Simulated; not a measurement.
# Bi2Na6, HSE06: a self-consistent calculation at fixed positions

Program: an electronic-structure code (development build), plane waves with its own PAW datasets. The cell is strained, with displaced atoms. It was generated, and needn't be a real material.

## Input

Lengths are in Å, energies in eV and positions fractional. Keys for the starting density, mixing and convergence are left out.

```yaml
crystal:
  lattice:
    - [5.428172, 0.008681, -0.035671]
    - [-2.706568, 4.539993, 0.068708]
    - [-0.063217, 0.104103, 9.740889]
  atoms:
    - { symbol: Bi, position: [0.30307, 0.654199, 0.263131] }
    - { symbol: Bi, position: [0.65883, 0.387566, 0.750994] }
    - { symbol: Na, position: [0.99577, 0.002672, 0.250487] }
    - { symbol: Na, position: [0.991769, 0.010777, 0.78079] }
    - { symbol: Na, position: [0.414575, 0.728132, 0.54194] }
    - { symbol: Na, position: [0.665962, 0.370692, 0.080847] }
    - { symbol: Na, position: [0.260107, 0.639922, 0.89462] }
    - { symbol: Na, position: [0.729418, 0.298283, 0.40214] }
kpoints:
  mp_grid: { grid: [3, 3, 1], shift: [0, 0, 0] }
magnetization:
  spin_polarized: false
scf:
  occupations: { method: fermi_dirac, width: 0.0437 }
hamiltonian:
  pseudopotentials: { kind: paw }
  xc: hse06
basis:
  ecutwfc: 420
```

## Result

The hybrid ran on the mesh above. Its free energy and density were then corrected to a 4×4×2 mesh, by adding the change that a PBE run showed between the two meshes.

- Free energy: -33722.7353 eV per cell, -4215.3419 eV per atom (its zero depends on the PAW datasets)
- Valence electrons: 84
- k-points at the start of the run: 5
- Spin: not polarised

Electrons near each atom are the smooth valence density's integral over a sphere (radii in Å: Bi 1.40, Na 1.40). The spheres may overlap, only waves up to 11 Å⁻¹ are summed, and the values aren't ionic charges.

| Atom | Electrons |
|---|---|
| Bi 1 | 13.00 |
| Bi 2 | 12.95 |
| Na 3 | 8.32 |
| Na 4 | 8.33 |
| Na 5 | 8.30 |
| Na 6 | 8.22 |
| Na 7 | 8.24 |
| Na 8 | 8.28 |

Long-wave Fourier components of the smooth valence density, as its integral over the cell times exp(-iG·r), in electrons:

| h k l | d, Å | Re | Im |
|---|---|---|---|
| 0 0 1 | 9.739 | -0.48 | -1.67 |
| 0 0 2 | 4.869 | -23.1 | 9.40 |
| 1 0 0 | 4.667 | -6.62 | 1.99 |
| 1 -1 0 | 4.653 | -10.7 | 0.81 |
| 0 1 0 | 4.543 | -13.2 | 1.96 |
| 1 -1 -1 | 4.235 | -4.45 | -12.5 |
| 1 0 -1 | 4.209 | 11.3 | 0.43 |
| 1 0 1 | 4.209 | -1.45 | -3.61 |
| 1 -1 1 | 4.162 | 12.4 | -1.34 |
| 0 1 1 | 4.152 | 0.31 | -4.01 |
| 0 1 -1 | 4.083 | -7.26 | -0.75 |
| 1 -1 -2 | 3.402 | -7.95 | 8.99 |
| 1 0 -2 | 3.369 | -17.8 | -5.82 |
| 1 0 2 | 3.369 | -8.44 | 7.81 |

This state isn't known to be the ground state.
